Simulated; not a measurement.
# Pt8Mo4, PBE: a self-consistent calculation at fixed positions

Program: an electronic-structure code (development build), plane waves with its own PAW datasets. The cell is strained, with displaced atoms. It was generated, and needn't be a real material.

## Input

Lengths are in Å, energies in eV and positions fractional. Keys for the starting density, mixing and convergence are left out.

```yaml
crystal:
  lattice:
    - [-1.144285, 4.128926, 1.819964]
    - [2.816886, 0.019178, 3.970474]
    - [6.388471, 4.202223, -1.50602]
  atoms:
    - { symbol: Pt, position: [0.279544, 0.039553, 0.424593] }
    - { symbol: Pt, position: [0.773563, 0.55412, 0.914873] }
    - { symbol: Pt, position: [0.05943, 0.278362, 0.668502] }
    - { symbol: Pt, position: [0.493546, 0.824097, 0.186459] }
    - { symbol: Pt, position: [0.505494, 0.206004, 0.819179] }
    - { symbol: Pt, position: [0.032046, 0.670587, 0.347764] }
    - { symbol: Pt, position: [0.234815, 0.449745, 0.057261] }
    - { symbol: Pt, position: [0.707711, 0.896957, 0.610527] }
    - { symbol: Mo, position: [0.938706, 0.020159, 0.974192] }
    - { symbol: Mo, position: [0.549487, 0.509259, 0.512715] }
    - { symbol: Mo, position: [0.234352, 0.760861, 0.752914] }
    - { symbol: Mo, position: [0.811914, 0.24934, 0.214528] }
kpoints:
  mp_grid: { grid: [4, 4, 3], shift: [0.0, 0.5, 0.0] }
magnetization:
  spin_polarized: false
scf:
  occupations: { method: fermi_dirac }
  lower_state_search: "off"
hamiltonian:
  pseudopotentials: { kind: paw }
  xc: pbe
basis:
  ecutwfc: 420
```

## Result

- Free energy: -119999.9537 eV per cell, -9999.9961 eV per atom (its zero depends on the PAW datasets)
- Energy extrapolated to zero smearing: -119999.8353 eV per cell
- Valence electrons: 200
- k-points at the start of the run: 24
- Spin: not polarised

Electrons near each atom are the smooth valence density's integral over a sphere (radii in Å: Pt 1.40, Mo 1.40). The spheres may overlap, only waves up to 11 Å⁻¹ are summed, and the values aren't ionic charges.

| Atom | Electrons |
|---|---|
| Pt 1 | 17.67 |
| Pt 2 | 17.91 |
| Pt 3 | 17.87 |
| Pt 4 | 17.60 |
| Pt 5 | 17.84 |
| Pt 6 | 17.54 |
| Pt 7 | 17.74 |
| Pt 8 | 17.72 |
| Mo 9 | 13.60 |
| Mo 10 | 13.33 |
| Mo 11 | 13.72 |
| Mo 12 | 13.27 |

Long-wave Fourier components of the smooth valence density, as its integral over the cell times exp(-iG·r), in electrons:

| h k l | d, Å | Re | Im |
|---|---|---|---|
| 0 0 1 | 7.298 | 0.93 | 9.55 |
| 0 1 0 | 4.578 | -0.10 | 2.24 |
| 1 0 0 | 4.524 | 0.65 | -2.01 |
| 0 1 1 | 4.521 | -0.19 | -7.36 |
| 1 0 1 | 4.142 | -4.11 | 5.05 |
| 0 0 2 | 3.649 | -2.23 | 0.10 |
| 1 1 1 | 3.618 | 0.35 | 6.51 |
| 1 0 -1 | 3.604 | 8.62 | 8.72 |
| 0 1 -1 | 3.450 | -26.4 | -8.68 |
| 1 1 0 | 3.440 | -9.44 | -5.19 |
| 0 1 2 | 3.377 | -12.9 | -3.32 |
| 1 0 2 | 3.082 | 5.21 | 7.16 |
| 1 1 2 | 3.074 | -6.94 | 6.02 |
| 1 -1 0 | 3.034 | -4.92 | 4.35 |

This state isn't known to be the ground state.
